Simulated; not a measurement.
# Si4Ru2Tb2, r2SCAN: a self-consistent calculation at fixed positions

Program: an electronic-structure code (development build), plane waves with its own PAW datasets. The cell is a known structure type with other elements put in, at an estimated volume. It was generated, and needn't be a real material.

## Input

Lengths are in Å, energies in eV and positions fractional. Keys for the starting density, mixing and convergence are left out.

```yaml
crystal:
  lattice:
    - [4.473172, 0.0, 0.0]
    - [0.0, 4.057971, 0.0]
    - [-1.760225, 0.0, 8.086667]
  atoms:
    - { symbol: Si, position: [0.0336, 0.25, 0.0899] }
    - { symbol: Si, position: [0.9664, 0.75, 0.9101] }
    - { symbol: Ru, position: [0.1179, 0.25, 0.3877] }
    - { symbol: Ru, position: [0.8821, 0.75, 0.6123] }
    - { symbol: Tb, position: [0.4122, 0.25, 0.7988] }
    - { symbol: Tb, position: [0.5878, 0.75, 0.2012] }
    - { symbol: Si, position: [0.6697, 0.25, 0.4926] }
    - { symbol: Si, position: [0.3303, 0.75, 0.5074] }
kpoints:
  mp_grid: { grid: [4, 5, 3], shift: [0.5, 0.5, 0.0] }
magnetization:
  spin_polarized: false
scf:
  occupations: { method: fermi_dirac }
  lower_state_search: standard
hamiltonian:
  pseudopotentials: { kind: paw }
  xc: r2scan
basis:
  ecutwfc: 500
```

## Result

- Free energy: -34247.2908 eV per cell, -4280.9114 eV per atom (its zero depends on the PAW datasets)
- Energy extrapolated to zero smearing: -34247.1612 eV per cell
- Valence electrons: 86
- k-points at the start of the run: 18
- Spin: not polarised

Electrons near each atom are the smooth valence density's integral over a sphere (radii in Å: Si 1.40, Ru 1.40, Tb 1.40). The spheres may overlap, only waves up to 11 Å⁻¹ are summed, and the values aren't ionic charges.

| Atom | Electrons |
|---|---|
| Si 1 | 3.45 |
| Si 2 | 3.45 |
| Ru 3 | 15.55 |
| Ru 4 | 15.55 |
| Tb 5 | 16.77 |
| Tb 6 | 16.77 |
| Si 7 | 4.02 |
| Si 8 | 4.02 |

Long-wave Fourier components of the smooth valence density, as its integral over the cell times exp(-iG·r), in electrons:

| h k l | d, Å | Re | Im |
|---|---|---|---|
| 0 0 1 | 8.087 | -13.2 | 0.00 |
| 1 0 0 | 4.371 | -4.09 | 0.00 |
| 1 0 -1 | 4.241 | -18.8 | 0.00 |
| 0 0 2 | 4.043 | -13.5 | 0.00 |
| 0 1 1 | 3.627 | 8.46 | 0.00 |
| 0 1 -1 | 3.627 | -8.46 | 0.00 |
| 1 0 1 | 3.543 | -11.9 | 0.00 |
| 1 0 -2 | 3.344 | -1.25 | 0.00 |
| 1 1 0 | 2.974 | -23.6 | 0.00 |
| 1 -1 0 | 2.974 | 23.6 | 0.00 |
| 1 1 -1 | 2.932 | 32.6 | 0.00 |
| 1 -1 -1 | 2.932 | -32.6 | 0.00 |
| 0 1 2 | 2.864 | 29.5 | 0.00 |
| 0 1 -2 | 2.864 | -29.5 | 0.00 |

This state isn't known to be the ground state.
